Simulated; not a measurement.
# Si2Mn2Nd, r2SCAN: a self-consistent calculation at fixed positions

Program: an electronic-structure code (development build), plane waves with its own PAW datasets. The cell matches entry 1541143 of the Crystallography Open Database, at 1.000 times its volume per atom.

## Input

Lengths are in Å, energies in eV and positions fractional. Keys for the starting density, mixing and convergence are left out.

```yaml
crystal:
  lattice:
    - [-2.00131786, 2.00131786, 5.35751242]
    - [2.00131786, -2.00131786, 5.35751242]
    - [2.00131786, 2.00131786, -5.35751242]
  atoms:
    - { symbol: Si, position: [0.378, 0.378, 0.0] }
    - { symbol: Si, position: [0.622, 0.622, 0.0] }
    - { symbol: Mn, position: [0.75, 0.25, 0.5] }
    - { symbol: Mn, position: [0.25, 0.75, 0.5] }
    - { symbol: Nd, position: [0.0, 0.0, 0.0] }
kpoints:
  mp_grid: { grid: [5, 5, 6], shift: [0.0, 0.0, 0.0] }
magnetization:
  spin_polarized: true
scf:
  occupations: { method: fermi_dirac }
hamiltonian:
  pseudopotentials: { kind: paw }
  xc: r2scan
basis:
  ecutwfc: 500
```

## Result

- Free energy: -16434.4633 eV per cell, -3286.8927 eV per atom (its zero depends on the PAW datasets)
- Energy extrapolated to zero smearing: -16434.4029 eV per cell
- Valence electrons: 52
- k-points at the start of the run: 76 (the crystal's symmetry wasn't imposed)
- Spin: collinear
- Total spin moment of the cell: about -3.3 μB

Electrons near each atom are the smooth valence density's integral over a sphere (radii in Å: Si 1.40, Mn 1.40, Nd 1.40). The spheres may overlap, only waves up to 11 Å⁻¹ are summed, and the values aren't ionic charges. The spin moments are the program's own, from other spheres that don't overlap.

| Atom | Electrons | Spin moment, μB |
|---|---|---|
| Si 1 | 3.69 | 0.01 |
| Si 2 | 3.69 | 0.01 |
| Mn 3 | 14.59 | 3.25 |
| Mn 4 | 14.60 | -3.20 |
| Nd 5 | 11.55 | -3.19 |

Long-wave Fourier components of the smooth valence density, as its integral over the cell times exp(-iG·r), in electrons:

| h k l | d, Å | Re | Im |
|---|---|---|---|
| 1 1 -1 | 5.357 | -15.5 | 0.01 |
| 0 1 0 | 3.750 | 5.71 | 0.01 |
| 0 1 -1 | 3.750 | 5.71 | 0.00 |
| 1 0 0 | 3.750 | 5.71 | -0.01 |
| 1 0 -1 | 3.750 | 5.71 | 0.01 |
| 1 -1 0 | 2.830 | -12.2 | -0.01 |
| 0 0 1 | 2.830 | -12.2 | 0.00 |
| 2 2 -2 | 2.679 | 23.2 | 0.01 |
| 1 2 -2 | 2.665 | 6.59 | 0.02 |
| 1 2 -1 | 2.665 | 6.60 | 0.00 |
| 2 1 -1 | 2.665 | 6.59 | 0.01 |
| 2 1 -2 | 2.665 | 6.60 | 0.00 |
| 0 2 -1 | 2.502 | 23.3 | 0.01 |
| 1 1 0 | 2.502 | 23.3 | 0.00 |

This state isn't known to be the ground state. An open f shell has many self-consistent states, and a run often ends in a higher one.
